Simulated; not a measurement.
# SbSm, HSE06: a self-consistent calculation at fixed positions

Program: an electronic-structure code (development build), plane waves with its own PAW datasets. The cell matches entry 1539144 of the Crystallography Open Database, at 1.004 times its volume per atom.

## Input

Lengths are in Å, energies in eV and positions fractional. Keys for the starting density, mixing and convergence are left out.

```yaml
crystal:
  lattice:
    - [0.0, 3.12371703, 3.12371703]
    - [3.12371703, 0.0, 3.12371703]
    - [3.12371703, 3.12371703, 0.0]
  atoms:
    - { symbol: Sb, position: [0.0, 0.0, 0.0] }
    - { symbol: Sm, position: [0.5, 0.5, 0.5], spin: 3.5 }
  symmetry: { detect: false, time_reversal: true }
kpoints:
  mp_grid: { grid: [3, 3, 3], shift: [0, 0, 0] }
magnetization:
  spin_polarized: true
scf:
  occupations: { method: fermi_dirac }
hamiltonian:
  pseudopotentials: { kind: paw }
  xc: hse06
basis:
  ecutwfc: 420
```

## Result

The hybrid ran on the mesh above. Its free energy and density were then corrected to a 5×5×5 mesh, by adding the change that a PBE run showed between the two meshes.

- Free energy: -14737.4126 eV per cell, -7368.7063 eV per atom (its zero depends on the PAW datasets)
- Valence electrons: 31
- k-points at the start of the run: 14
- Spin: collinear
- Total spin moment of the cell: about 5.2 μB

Electrons near each atom are the smooth valence density's integral over a sphere (radii in Å: Sb 1.40, Sm 1.40). The spheres may overlap, only waves up to 11 Å⁻¹ are summed, and the values aren't ionic charges. The spin moments are the program's own, from other spheres that don't overlap.

| Atom | Electrons | Spin moment, μB |
|---|---|---|
| Sb 1 | 13.32 | -0.06 |
| Sm 2 | 13.54 | 5.17 |

Long-wave Fourier components of the smooth valence density, as its integral over the cell times exp(-iG·r), in electrons:

| h k l | d, Å | Re | Im |
|---|---|---|---|
| 0 0 1 | 3.607 | 0.28 | 0.00 |
| 0 1 0 | 3.607 | 0.28 | 0.00 |
| 1 0 0 | 3.607 | 0.28 | 0.00 |
| 1 1 1 | 3.607 | 0.28 | 0.00 |
| 0 1 1 | 3.124 | 18.1 | 0.00 |
| 1 0 1 | 3.124 | 18.1 | 0.00 |
| 1 1 0 | 3.124 | 18.1 | 0.00 |
| 0 1 -1 | 2.209 | 12.5 | 0.00 |
| 1 0 -1 | 2.209 | 12.5 | 0.00 |
| 1 1 2 | 2.209 | 12.5 | 0.00 |
| 1 2 1 | 2.209 | 12.5 | 0.00 |
| 1 -1 0 | 2.209 | 12.5 | 0.00 |
| 2 1 1 | 2.209 | 12.5 | 0.00 |
| 0 1 2 | 1.884 | 0.81 | 0.00 |

This state isn't known to be the ground state. A hybrid can settle in a wrong state on a partly filled d or f shell, so these values are doubtful.
